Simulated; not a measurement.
# Sr4Sn2S8, r2SCAN: a self-consistent calculation at fixed positions

Program: an electronic-structure code (development build), plane waves with its own PAW datasets. The cell is a slab in vacuum. It was generated, and needn't be a real material.

## Input

Lengths are in Å, energies in eV and positions fractional. Keys for the starting density, mixing and convergence are left out.

```yaml
crystal:
  lattice:
    - [10.207086, 0.0, 0.0]
    - [0.120622, -6.292032, 0.0]
    - [0.0, 0.0, 22.01982965]
  atoms:
    - { symbol: Sr, position: [0.001799, 0.14292, 0.41680244] }
    - { symbol: Sr, position: [0.499162, 0.158655, 0.41509405] }
    - { symbol: Sr, position: [0.751745, 0.732691, 0.48732551] }
    - { symbol: Sr, position: [0.265284, 0.241299, 0.58820098] }
    - { symbol: Sn, position: [0.759938, 0.192233, 0.59836448] }
    - { symbol: Sn, position: [0.256103, 0.784538, 0.48220107] }
    - { symbol: S, position: [0.937479, 0.627991, 0.3860157] }
    - { symbol: S, position: [0.058178, 0.921803, 0.52944215] }
    - { symbol: S, position: [0.552959, 0.624696, 0.38728827] }
    - { symbol: S, position: [0.445496, 0.928628, 0.53262581] }
    - { symbol: S, position: [0.761185, 0.24309, 0.49829606] }
    - { symbol: S, position: [0.253766, 0.407241, 0.46315481] }
    - { symbol: S, position: [0.756259, 0.826707, 0.6139843] }
    - { symbol: S, position: [0.246747, 0.935873, 0.38680048] }
kpoints:
  mp_grid: { grid: [2, 3, 1], shift: [0.0, 0.0, 0.0] }
magnetization:
  spin_polarized: false
scf:
  occupations: { method: methfessel_paxton, width: 0.1715 }
  lower_state_search: "off"
hamiltonian:
  pseudopotentials: { kind: paw }
  xc: r2scan
efield:
  axis: 3
  dipole_correction: true
basis:
  ecutwfc: 500
```

## Result

- Free energy: -33557.7165 eV per cell, -2396.9797 eV per atom (its zero depends on the PAW datasets)
- Energy extrapolated to zero smearing: -33557.7186 eV per cell
- Valence electrons: 116
- k-points at the start of the run: 4
- Spin: not polarised

Electrons near each atom are the smooth valence density's integral over a sphere (radii in Å: Sr 1.40, Sn 1.40, S 1.32). The spheres may overlap, only waves up to 11 Å⁻¹ are summed, and the values aren't ionic charges.

| Atom | Electrons |
|---|---|
| Sr 1 | 7.98 |
| Sr 2 | 7.95 |
| Sr 3 | 8.00 |
| Sr 4 | 7.95 |
| Sn 5 | 12.39 |
| Sn 6 | 12.44 |
| S 7 | 5.05 |
| S 8 | 5.32 |
| S 9 | 5.06 |
| S 10 | 5.33 |
| S 11 | 5.49 |
| S 12 | 5.32 |
| S 13 | 5.32 |
| S 14 | 5.38 |

Long-wave Fourier components of the smooth valence density, as the integral over the cell of the density times exp(-iG·r), in electrons:

| h k l | d, Å | Re | Im |
|---|---|---|---|
| 0 0 1 | 22.020 | -101 | -6.02 |
| 0 0 2 | 11.010 | 64.2 | 9.34 |
| 1 0 0 | 10.205 | 0.06 | 0.44 |
| 1 0 1 | 9.259 | -9.36 | 1.78 |
| 1 0 -1 | 9.259 | 9.34 | 1.37 |
| 1 0 2 | 7.484 | 14.0 | -6.47 |
| 1 0 -2 | 7.484 | -14.1 | -5.93 |
| 0 0 3 | 7.340 | -22.5 | -9.21 |
| 0 1 0 | 6.292 | 20.4 | -0.99 |
| 0 1 1 | 6.050 | -10.6 | 3.94 |
| 0 1 -1 | 6.050 | -25.7 | -4.26 |
| 1 0 3 | 5.959 | -12.3 | 10.5 |
| 1 0 -3 | 5.959 | 12.5 | 10.2 |
| 0 0 4 | 5.505 | -7.30 | 7.11 |

This state isn't known to be the ground state.
